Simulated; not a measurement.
# Ge8Ba, BLYP: a self-consistent calculation at fixed positions

Program: an electronic-structure code (development build), plane waves with its own PAW datasets. The system is an isolated atom, molecule or cluster in a periodic box.

## Input

Lengths are in Å, energies in eV and positions fractional. Keys for the starting density, mixing and convergence are left out.

```yaml
crystal:
  lattice:
    - [17.033691, 0.0, 0.0]
    - [0.0, 16.469219, 0.0]
    - [0.0, 0.0, 14.834053]
  atoms:
    - { symbol: Ge, position: [0.682709093, 0.543429582, 0.574952381] }
    - { symbol: Ge, position: [0.625997754, 0.396100435, 0.516855943] }
    - { symbol: Ge, position: [0.609090967, 0.567577874, 0.410621547] }
    - { symbol: Ge, position: [0.48170961, 0.671834147, 0.423114542] }
    - { symbol: Ge, position: [0.426212932, 0.522220782, 0.364339763] }
    - { symbol: Ge, position: [0.518273636, 0.328165853, 0.635660237] }
    - { symbol: Ge, position: [0.444265788, 0.34934158, 0.470475735] }
    - { symbol: Ba, position: [0.481154389, 0.52759944, 0.587775543] }
    - { symbol: Ge, position: [0.317290907, 0.455055333, 0.479700423] }
kpoints:
  mp_grid: { grid: [1, 1, 1], shift: [0.0, 0.0, 0.0] }
magnetization:
  spin_polarized: false
scf:
  occupations: { method: fermi_dirac }
  lower_state_search: "off"
hamiltonian:
  pseudopotentials: { kind: paw }
  xc: blyp
basis:
  ecutwfc: 420
```

## Result

- Free energy: -40403.7474 eV per cell, -4489.3053 eV per atom (its zero depends on the PAW datasets)
- Energy extrapolated to zero smearing: -40403.5593 eV per cell
- Valence electrons: 122
- k-points at the start of the run: 1
- Spin: not polarised

Electrons near each atom are the smooth valence density's integral over a sphere (radii in Å: Ge 1.40, Ba 1.40). The spheres may overlap, only waves up to 11 Å⁻¹ are summed, and the values aren't ionic charges.

| Atom | Electrons |
|---|---|
| Ge 1 | 12.52 |
| Ge 2 | 12.56 |
| Ge 3 | 12.55 |
| Ge 4 | 12.52 |
| Ge 5 | 12.55 |
| Ge 6 | 12.51 |
| Ge 7 | 12.55 |
| Ba 8 | 7.35 |
| Ge 9 | 12.52 |

Long-wave Fourier components of the smooth valence density, as its integral over the cell times exp(-iG·r), in electrons:

| h k l | d, Å | Re | Im |
|---|---|---|---|
| 1 0 0 | 17.034 | -93.8 | 6.63 |
| 0 1 0 | 16.469 | -94.0 | -10.6 |
| 0 0 1 | 14.834 | -103 | -5.68 |
| 1 1 0 | 11.840 | 64.3 | 2.92 |
| 1 -1 0 | 11.840 | 73.4 | -14.6 |
| 1 0 1 | 11.187 | 67.1 | 0.10 |
| 1 0 -1 | 11.187 | 88.1 | -11.7 |
| 0 1 1 | 11.022 | 94.5 | 16.0 |
| 0 1 -1 | 11.022 | 64.6 | 3.05 |
| 1 1 1 | 9.254 | -58.7 | -6.73 |
| 1 1 -1 | 9.254 | -46.6 | 2.86 |
| 1 -1 1 | 9.254 | -37.6 | 4.01 |
| 1 -1 -1 | 9.254 | -85.2 | 21.3 |
| 2 0 0 | 8.517 | 36.7 | -5.22 |

This state isn't known to be the ground state.
